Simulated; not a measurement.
# SnVFe2, a composed functional: a self-consistent calculation at fixed positions

Program: an electronic-structure code (development build), plane waves with its own PAW datasets. The cell is disordered. It was generated, and needn't be a real material.

## Input

Lengths are in Å, energies in eV and positions fractional. Keys for the starting density, mixing and convergence are left out.

```yaml
crystal:
  lattice:
    - [3.804119, 0.889426, -0.370476]
    - [-0.769542, 3.836671, 0.108623]
    - [-0.174525, -0.280529, 3.710757]
  atoms:
    - { symbol: Sn, position: [0.376259, 0.90287, 0.866178] }
    - { symbol: V, position: [0.816242, 0.920445, 0.434631] }
    - { symbol: Fe, position: [0.932914, 0.462133, 0.886635] }
    - { symbol: Fe, position: [0.420391, 0.428397, 0.347378] }
kpoints:
  mp_grid: { grid: [5, 5, 5], shift: [0.0, 0.0, 0.0] }
magnetization:
  spin_polarized: false
scf:
  occupations: { method: gaussian, width: 0.0587 }
  lower_state_search: "off"
hamiltonian:
  pseudopotentials: { kind: paw }
  xc: { exchange: { rpbe: 0.77, slater: 0.23 }, correlation: pbesol }
basis:
  ecutwfc: 420
```

## Result

- Free energy: -17830.8815 eV per cell, -4457.7204 eV per atom (its zero depends on the PAW datasets)
- Energy extrapolated to zero smearing: -17830.8746 eV per cell
- Valence electrons: 59
- k-points at the start of the run: 63
- Spin: not polarised

Electrons near each atom are the smooth valence density's integral over a sphere (radii in Å: Sn 1.40, V 1.40, Fe 1.40). The spheres may overlap, only waves up to 11 Å⁻¹ are summed, and the values aren't ionic charges.

| Atom | Electrons |
|---|---|
| Sn 1 | 12.80 |
| V 2 | 12.53 |
| Fe 3 | 15.90 |
| Fe 4 | 15.94 |

Long-wave Fourier components of the smooth valence density, as the integral over the cell of the density times exp(-iG·r), in electrons:

| h k l | d, Å | Re | Im |
|---|---|---|---|
| 0 1 0 | 3.911 | -7.64 | 1.69 |
| 1 0 0 | 3.875 | -2.63 | 1.16 |
| 0 0 1 | 3.678 | -0.08 | 1.22 |
| 1 0 -1 | 2.902 | 6.96 | -13.4 |
| 1 1 0 | 2.785 | -4.41 | 2.55 |
| 0 1 -1 | 2.724 | -0.58 | -2.77 |
| 1 -1 0 | 2.721 | -1.12 | 2.03 |
| 0 1 1 | 2.636 | -8.20 | 3.13 |
| 1 0 1 | 2.482 | 5.70 | 5.32 |
| 1 1 -1 | 2.381 | -27.2 | -9.24 |
| 1 -1 -1 | 2.284 | -25.2 | 14.4 |
| 1 -1 1 | 2.102 | -16.0 | -24.2 |
| 1 1 1 | 2.089 | 7.33 | -26.3 |
| 0 2 0 | 1.955 | 17.0 | 19.5 |

This state isn't known to be the ground state. Spin polarisation was switched off, and a magnetic state may lie much lower.
